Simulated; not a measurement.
# Bi8Zn4K16, r2SCAN: a self-consistent calculation at fixed positions

Program: an electronic-structure code (development build), plane waves with its own PAW datasets. The cell is a slab in vacuum. It was generated, and needn't be a real material.

## Input

Lengths are in Å, energies in eV and positions fractional. Keys for the starting density, mixing and convergence are left out.

```yaml
crystal:
  lattice:
    - [17.941958, 0.0, 0.0]
    - [-0.018081, -6.262122, 0.0]
    - [0.0, 0.0, 26.75291696]
  atoms:
    - { symbol: Bi, position: [0.607574, 0.461266, 0.4802181] }
    - { symbol: Bi, position: [0.615267, 0.973655, 0.68227764] }
    - { symbol: Bi, position: [0.099064, 0.888293, 0.38543885] }
    - { symbol: Bi, position: [0.110964, 0.407947, 0.58680175] }
    - { symbol: Bi, position: [0.397348, 0.961051, 0.41324679] }
    - { symbol: Bi, position: [0.394048, 0.487964, 0.61572389] }
    - { symbol: Bi, position: [0.895458, 0.372314, 0.45168211] }
    - { symbol: Bi, position: [0.904899, 0.903374, 0.65651966] }
    - { symbol: Zn, position: [0.754184, 0.439808, 0.46857287] }
    - { symbol: Zn, position: [0.759353, 0.938589, 0.66923627] }
    - { symbol: Zn, position: [0.256304, 0.930727, 0.39771791] }
    - { symbol: Zn, position: [0.255411, 0.423112, 0.5999095] }
    - { symbol: K, position: [0.601088, 0.937462, 0.40712546] }
    - { symbol: K, position: [0.612811, 0.463246, 0.61397371] }
    - { symbol: K, position: [0.106171, 0.419096, 0.45487982] }
    - { symbol: K, position: [0.112975, 0.9267, 0.65723843] }
    - { symbol: K, position: [0.398314, 0.473252, 0.47486836] }
    - { symbol: K, position: [0.401697, 0.977802, 0.67685224] }
    - { symbol: K, position: [0.897905, 0.898338, 0.38905412] }
    - { symbol: K, position: [0.907646, 0.397918, 0.58753622] }
    - { symbol: K, position: [0.503481, 0.454135, 0.33911989] }
    - { symbol: K, position: [0.501687, 0.968729, 0.54677399] }
    - { symbol: K, position: [0.996137, 0.39119, 0.31772236] }
    - { symbol: K, position: [0.004991, 0.90716, 0.51919304] }
    - { symbol: K, position: [0.759015, 0.4326, 0.32834547] }
    - { symbol: K, position: [0.751002, 0.945661, 0.53251135] }
    - { symbol: K, position: [0.245284, 0.405689, 0.3294404] }
    - { symbol: K, position: [0.25259, 0.900181, 0.53850991] }
kpoints:
  mp_grid: { grid: [1, 3, 1], shift: [0.5, 0.0, 0.0] }
magnetization:
  spin_polarized: false
scf:
  occupations: { method: fermi_dirac }
  lower_state_search: "off"
hamiltonian:
  pseudopotentials: { kind: paw }
  xc: r2scan
efield:
  axis: 3
  dipole_correction: true
basis:
  ecutwfc: 500
```

## Result

- Free energy: -137277.8323 eV per cell, -4902.7797 eV per atom (its zero depends on the PAW datasets)
- Energy extrapolated to zero smearing: -137277.6294 eV per cell
- Valence electrons: 312
- k-points at the start of the run: 2
- Spin: not polarised

Electrons near each atom are the smooth valence density's integral over a sphere (radii in Å: Bi 1.40, Zn 1.40, K 1.40). The spheres may overlap, only waves up to 11 Å⁻¹ are summed, and the values aren't ionic charges.

| Atom | Electrons |
|---|---|
| Bi 1 | 12.90 |
| Bi 2 | 12.86 |
| Bi 3 | 12.85 |
| Bi 4 | 12.92 |
| Bi 5 | 12.92 |
| Bi 6 | 12.93 |
| Bi 7 | 12.93 |
| Bi 8 | 12.86 |
| Zn 9 | 11.11 |
| Zn 10 | 11.07 |
| Zn 11 | 11.06 |
| Zn 12 | 11.16 |
| K 13 | 7.82 |
| K 14 | 7.82 |
| K 15 | 7.83 |
| K 16 | 7.81 |
| K 17 | 7.83 |
| K 18 | 7.81 |
| K 19 | 7.83 |
| K 20 | 7.82 |
| K 21 | 7.79 |
| K 22 | 7.80 |
| K 23 | 7.79 |
| K 24 | 7.81 |
| K 25 | 7.79 |
| K 26 | 7.80 |
| K 27 | 7.78 |
| K 28 | 7.80 |

Long-wave Fourier components of the smooth valence density, as its integral over the cell times exp(-iG·r), in electrons:

| h k l | d, Å | Re | Im |
|---|---|---|---|
| 0 0 1 | 26.753 | -234 | 15.5 |
| 1 0 0 | 17.942 | 2.06 | 0.26 |
| 1 0 1 | 14.901 | -14.1 | -7.11 |
| 1 0 -1 | 14.901 | 9.61 | 13.9 |
| 0 0 2 | 13.377 | 68.7 | -10.7 |
| 1 0 2 | 10.724 | 7.49 | 1.72 |
| 1 0 -2 | 10.724 | -5.33 | -11.9 |
| 2 0 0 | 8.971 | -0.44 | 1.68 |
| 0 0 3 | 8.918 | 53.2 | -12.5 |
| 2 0 1 | 8.505 | 1.16 | -4.67 |
| 2 0 -1 | 8.505 | -0.46 | 0.56 |
| 1 0 3 | 7.986 | 16.9 | -2.46 |
| 1 0 -3 | 7.986 | -10.5 | -15.1 |
| 2 0 2 | 7.450 | -1.05 | 4.76 |

This state isn't known to be the ground state.
